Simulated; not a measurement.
# H3CaNi, r2SCANh: a self-consistent calculation at fixed positions

Program: an electronic-structure code (development build), plane waves with its own PAW datasets. The cell is strained, with displaced atoms. It was generated, and needn't be a real material.

## Input

Lengths are in Å, energies in eV and positions fractional. Keys for the starting density, mixing and convergence are left out.

```yaml
crystal:
  lattice:
    - [3.5433, -0.002512, -0.002591]
    - [-0.002512, 3.547685, -0.002252]
    - [-0.002591, -0.002252, 3.536336]
  atoms:
    - { symbol: H, position: [0.520507, 0.034904, 0.992976] }
    - { symbol: H, position: [0.995324, 0.56947, 0.979255] }
    - { symbol: H, position: [0.042336, 0.949928, 0.451738] }
    - { symbol: Ca, position: [0.490658, 0.580342, 0.443685] }
    - { symbol: Ni, position: [0.073542, 0.924421, 0.941585] }
kpoints:
  mp_grid: { grid: [3, 3, 3], shift: [0, 0, 0] }
magnetization:
  spin_polarized: false
scf:
  occupations: { method: fermi_dirac, width: 0.1464 }
hamiltonian:
  pseudopotentials: { kind: paw }
  xc: r2scanh
basis:
  ecutwfc: 500
```

## Result

The hybrid ran on the mesh above. Its free energy and density were then corrected to a 5×5×5 mesh, by adding the change that an r2SCAN run showed between the two meshes.

- Free energy: -7714.6849 eV per cell, -1542.9370 eV per atom (its zero depends on the PAW datasets)
- Valence electrons: 31
- k-points at the start of the run: 14
- Spin: not polarised

Electrons near each atom are the smooth valence density's integral over a sphere (radii in Å: H 0.66, Ca 1.40, Ni 1.38). The spheres may overlap, only waves up to 11 Å⁻¹ are summed, and the values aren't ionic charges.

| Atom | Electrons |
|---|---|
| H 1 | 0.68 |
| H 2 | 0.88 |
| H 3 | 0.70 |
| Ca 4 | 8.64 |
| Ni 5 | 18.36 |

Long-wave Fourier components of the smooth valence density, as its integral over the cell times exp(-iG·r), in electrons:

| h k l | d, Å | Re | Im |
|---|---|---|---|
| 0 1 0 | 3.548 | 8.24 | 10.4 |
| 1 0 0 | 3.543 | 7.53 | -7.07 |
| 0 0 1 | 3.536 | 8.56 | 2.97 |
| 1 -1 0 | 2.509 | 10.6 | -8.20 |
| 0 1 -1 | 2.506 | 14.9 | -2.03 |
| 1 1 0 | 2.505 | 16.2 | -1.36 |
| 1 0 -1 | 2.505 | 12.4 | -10.2 |
| 0 1 1 | 2.503 | 12.4 | 8.29 |
| 1 0 1 | 2.501 | 16.0 | 0.83 |
| 1 -1 -1 | 2.046 | -2.13 | -10.9 |
| 1 1 -1 | 2.046 | 6.14 | -0.46 |
| 1 -1 1 | 2.046 | 5.35 | -8.97 |
| 1 1 1 | 2.042 | 4.84 | 4.45 |
| 0 2 0 | 1.774 | 7.88 | 5.00 |

This state isn't known to be the ground state.
